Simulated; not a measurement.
# In2Pr2Ag4, PBE: a self-consistent calculation at fixed positions

Program: an electronic-structure code (development build), plane waves with its own PAW datasets. The cell is disordered. It was generated, and needn't be a real material.

## Input

Lengths are in Å, energies in eV and positions fractional. Keys for the starting density, mixing and convergence are left out.

```yaml
crystal:
  lattice:
    - [4.9536, -0.557969, -1.733018]
    - [-1.297294, 6.782974, -0.762603]
    - [-0.483656, 0.073082, 6.300678]
  atoms:
    - { symbol: In, position: [0.71238, 0.84113, 0.847423] }
    - { symbol: In, position: [0.472327, 0.399039, 0.151168] }
    - { symbol: Pr, position: [0.988104, 0.78131, 0.404774] }
    - { symbol: Pr, position: [0.420139, 0.96241, 0.14771] }
    - { symbol: Ag, position: [0.607581, 0.460272, 0.619153] }
    - { symbol: Ag, position: [0.208198, 0.560599, 0.794421] }
    - { symbol: Ag, position: [0.029027, 0.314104, 0.288226] }
    - { symbol: Ag, position: [0.881345, 0.162886, 0.665835] }
kpoints:
  mp_grid: { grid: [4, 3, 3], shift: [0.5, 0.0, 0.0] }
magnetization:
  spin_polarized: false
scf:
  occupations: { method: fermi_dirac }
  lower_state_search: "off"
hamiltonian:
  pseudopotentials: { kind: paw }
  xc: pbe
basis:
  ecutwfc: 420
```

## Result

- Free energy: -55425.2080 eV per cell, -6928.1510 eV per atom (its zero depends on the PAW datasets)
- Energy extrapolated to zero smearing: -55424.7045 eV per cell
- Valence electrons: 128
- k-points at the start of the run: 18
- Spin: not polarised

Electrons near each atom are the smooth valence density's integral over a sphere (radii in Å: In 1.40, Pr 1.40, Ag 1.40). The spheres may overlap, only waves up to 11 Å⁻¹ are summed, and the values aren't ionic charges.

| Atom | Electrons |
|---|---|
| In 1 | 11.58 |
| In 2 | 11.62 |
| Pr 3 | 10.45 |
| Pr 4 | 10.49 |
| Ag 5 | 18.10 |
| Ag 6 | 18.19 |
| Ag 7 | 18.02 |
| Ag 8 | 18.07 |

Long-wave Fourier components of the smooth valence density, as its integral over the cell times exp(-iG·r), in electrons:

| h k l | d, Å | Re | Im |
|---|---|---|---|
| 0 1 0 | 6.600 | -21.3 | -12.9 |
| 0 0 1 | 5.670 | -9.70 | 12.3 |
| 0 1 -1 | 4.812 | 17.7 | 18.7 |
| 1 0 -1 | 4.721 | -1.85 | -12.6 |
| 1 0 0 | 4.610 | 7.70 | 7.08 |
| 1 -1 0 | 4.466 | 3.36 | 22.9 |
| 1 -1 -1 | 4.123 | 12.3 | 6.29 |
| 0 1 1 | 3.924 | -4.31 | 2.75 |
| 1 1 -1 | 3.608 | -4.23 | -12.1 |
| 1 1 0 | 3.335 | 13.4 | 3.59 |
| 0 2 0 | 3.300 | 4.83 | 15.4 |
| 1 -2 0 | 3.176 | -24.0 | 4.83 |
| 0 2 -1 | 3.144 | -20.7 | -9.88 |
| 1 -1 1 | 3.106 | -16.8 | 6.60 |

This state isn't known to be the ground state.
